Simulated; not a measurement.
# Rh16V8Sn8, PBE: a self-consistent calculation at fixed positions

Program: an electronic-structure code (development build), plane waves with its own PAW datasets. The cell is a crystal's, with a point defect. It was generated, and needn't be a real material.

## Input

Lengths are in Å, energies in eV and positions fractional. Keys for the starting density, mixing and convergence are left out.

```yaml
crystal:
  lattice:
    - [6.018584, -0.034604, -7.405889]
    - [0.008057, 5.894219, 0.033615]
    - [5.958302, 0.050717, 7.358389]
  atoms:
    - { symbol: Rh, position: [0.98148, 0.489348, 0.98666] }
    - { symbol: V, position: [0.494752, 0.537873, 0.50733] }
    - { symbol: Rh, position: [0.278689, 0.502706, 0.745857] }
    - { symbol: Rh, position: [0.763185, 0.550397, 0.268874] }
    - { symbol: Rh, position: [0.2514, 0.965656, 0.251043] }
    - { symbol: Rh, position: [0.752551, 0.011775, 0.743432] }
    - { symbol: Rh, position: [0.004758, 0.965491, 0.497254] }
    - { symbol: Rh, position: [0.493504, 0.003083, 0.011883] }
    - { symbol: Sn, position: [0.99207, 0.262928, 0.236772] }
    - { symbol: Sn, position: [0.496952, 0.261238, 0.734437] }
    - { symbol: Sn, position: [0.248311, 0.700099, 0.97495] }
    - { symbol: Sn, position: [0.742859, 0.751964, 0.485903] }
    - { symbol: Sn, position: [0.246172, 0.804705, 0.479195] }
    - { symbol: Sn, position: [0.744873, 0.776923, 0.998733] }
    - { symbol: Sn, position: [0.972321, 0.250903, 0.749622] }
    - { symbol: Sn, position: [0.490529, 0.243994, 0.247975] }
    - { symbol: V, position: [0.241825, 0.254594, 0.98376] }
    - { symbol: V, position: [0.74626, 0.26516, 0.487104] }
    - { symbol: V, position: [0.993515, 0.718937, 0.233941] }
    - { symbol: V, position: [0.482877, 0.745152, 0.758978] }
    - { symbol: V, position: [0.997405, 0.754003, 0.753307] }
    - { symbol: Rh, position: [0.487575, 0.769128, 0.215186] }
    - { symbol: V, position: [0.252927, 0.262911, 0.494015] }
    - { symbol: V, position: [0.751226, 0.218115, 0.02179] }
    - { symbol: Rh, position: [0.008282, 0.035487, 0.013124] }
    - { symbol: Rh, position: [0.507983, 0.004278, 0.497018] }
    - { symbol: Rh, position: [0.996738, 0.474314, 0.50563] }
    - { symbol: Rh, position: [0.492469, 0.490625, 0.000932] }
    - { symbol: Rh, position: [0.275923, 0.479411, 0.269589] }
    - { symbol: Rh, position: [0.7489, 0.46381, 0.748638] }
    - { symbol: Rh, position: [0.268201, 0.015209, 0.782105] }
    - { symbol: Rh, position: [0.734379, 0.992172, 0.236065] }
kpoints:
  mp_grid: { grid: [2, 3, 2], shift: [0.0, 0.0, 0.0] }
magnetization:
  spin_polarized: false
scf:
  occupations: { method: fermi_dirac, width: 0.0163 }
  lower_state_search: "off"
hamiltonian:
  pseudopotentials: { kind: paw }
  xc: pbe
basis:
  ecutwfc: 420
```

## Result

- Free energy: -173942.8740 eV per cell, -5435.7148 eV per atom (its zero depends on the PAW datasets)
- Energy extrapolated to zero smearing: -173942.8570 eV per cell
- Valence electrons: 488
- k-points at the start of the run: 8
- Spin: not polarised

Electrons near each atom are the smooth valence density's integral over a sphere (radii in Å: Rh 1.40, V 1.40, Sn 1.40). The spheres may overlap, only waves up to 11 Å⁻¹ are summed, and the values aren't ionic charges.

| Atom | Electrons |
|---|---|
| Rh 1 | 16.37 |
| V 2 | 12.15 |
| Rh 3 | 16.44 |
| Rh 4 | 16.44 |
| Rh 5 | 16.38 |
| Rh 6 | 16.32 |
| Rh 7 | 16.22 |
| Rh 8 | 16.47 |
| Sn 9 | 12.48 |
| Sn 10 | 12.55 |
| Sn 11 | 12.55 |
| Sn 12 | 12.56 |
| Sn 13 | 12.63 |
| Sn 14 | 12.46 |
| Sn 15 | 12.60 |
| Sn 16 | 12.50 |
| V 17 | 12.19 |
| V 18 | 12.05 |
| V 19 | 12.08 |
| V 20 | 12.17 |
| V 21 | 11.93 |
| Rh 22 | 16.43 |
| V 23 | 12.08 |
| V 24 | 12.17 |
| Rh 25 | 16.34 |
| Rh 26 | 16.31 |
| Rh 27 | 16.22 |
| Rh 28 | 16.35 |
| Rh 29 | 16.33 |
| Rh 30 | 16.35 |
| Rh 31 | 16.34 |
| Rh 32 | 16.45 |

Long-wave Fourier components of the smooth valence density, as its integral over the cell times exp(-iG·r), in electrons:

| h k l | d, Å | Re | Im |
|---|---|---|---|
| 1 0 0 | 9.338 | -8.13 | 0.32 |
| 0 0 1 | 9.264 | 8.59 | -6.77 |
| 1 0 -1 | 7.382 | -5.59 | -5.99 |
| 1 0 1 | 5.988 | -1.38 | 0.54 |
| 0 1 0 | 5.894 | 4.68 | 0.83 |
| 1 -1 0 | 4.996 | -8.37 | 10.4 |
| 0 1 1 | 4.994 | 15.1 | -10.2 |
| 1 1 0 | 4.973 | -5.46 | -4.87 |
| 0 1 -1 | 4.952 | -11.4 | 3.28 |
| 2 0 0 | 4.669 | 0.73 | 24.6 |
| 0 0 2 | 4.632 | -4.83 | 4.02 |
| 1 -1 -1 | 4.632 | 0.04 | 13.6 |
| 1 1 -1 | 4.580 | 5.75 | -14.2 |
| 2 0 -1 | 4.565 | 13.7 | 6.93 |

This state isn't known to be the ground state.
